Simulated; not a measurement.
# Ru2DyGe2, r2SCAN: a self-consistent calculation at fixed positions

Program: an electronic-structure code (development build), plane waves with its own PAW datasets. The cell is a known structure type with other elements put in, at an estimated volume. It was generated, and needn't be a real material.

## Input

Lengths are in Å, energies in eV and positions fractional. Keys for the starting density, mixing and convergence are left out.

```yaml
crystal:
  lattice:
    - [0.0, 4.273588, 0.0]
    - [4.273588, 0.0, 0.0]
    - [2.136794, 2.136794, -5.023445]
  atoms:
    - { symbol: Ru, position: [0.75, 0.25, 0.5] }
    - { symbol: Ru, position: [0.25, 0.75, 0.5] }
    - { symbol: Dy, position: [0.0, 0.0, 0.0] }
    - { symbol: Ge, position: [0.375, 0.375, 0.25] }
    - { symbol: Ge, position: [0.625, 0.625, 0.75] }
kpoints:
  mp_grid: { grid: [5, 5, 4], shift: [0.0, 0.0, 0.5] }
magnetization:
  spin_polarized: false
scf:
  occupations: { method: fermi_dirac }
hamiltonian:
  pseudopotentials: { kind: paw }
  xc: r2scan
basis:
  ecutwfc: 500
```

## Result

- Free energy: -31003.9409 eV per cell, -6200.7882 eV per atom (its zero depends on the PAW datasets)
- Energy extrapolated to zero smearing: -31003.7555 eV per cell
- Valence electrons: 80
- k-points at the start of the run: 50 (the crystal's symmetry wasn't imposed)
- Spin: not polarised

Electrons near each atom are the smooth valence density's integral over a sphere (radii in Å: Ru 1.40, Dy 1.40, Ge 1.40). The spheres may overlap, only waves up to 11 Å⁻¹ are summed, and the values aren't ionic charges.

| Atom | Electrons |
|---|---|
| Ru 1 | 15.30 |
| Ru 2 | 15.30 |
| Dy 3 | 17.73 |
| Ge 4 | 13.43 |
| Ge 5 | 13.43 |

Long-wave Fourier components of the smooth valence density, as its integral over the cell times exp(-iG·r), in electrons:

| h k l | d, Å | Re | Im |
|---|---|---|---|
| 0 0 1 | 5.023 | -10.2 | 0.00 |
| 0 1 0 | 3.933 | -0.82 | 0.00 |
| 0 1 1 | 3.933 | -0.82 | 0.00 |
| 1 0 0 | 3.933 | -0.81 | 0.00 |
| 1 0 1 | 3.933 | -0.81 | 0.00 |
| 1 1 1 | 3.022 | 12.6 | 0.00 |
| 1 -1 0 | 3.022 | 12.6 | 0.00 |
| 0 1 2 | 2.636 | 24.1 | 0.00 |
| 0 1 -1 | 2.636 | 24.1 | 0.00 |
| 1 0 2 | 2.636 | 24.1 | 0.00 |
| 1 0 -1 | 2.636 | 24.1 | 0.00 |
| 1 1 0 | 2.590 | 27.8 | 0.00 |
| 1 1 2 | 2.590 | 27.8 | 0.00 |
| 1 -1 1 | 2.590 | 27.8 | 0.00 |

This state isn't known to be the ground state.
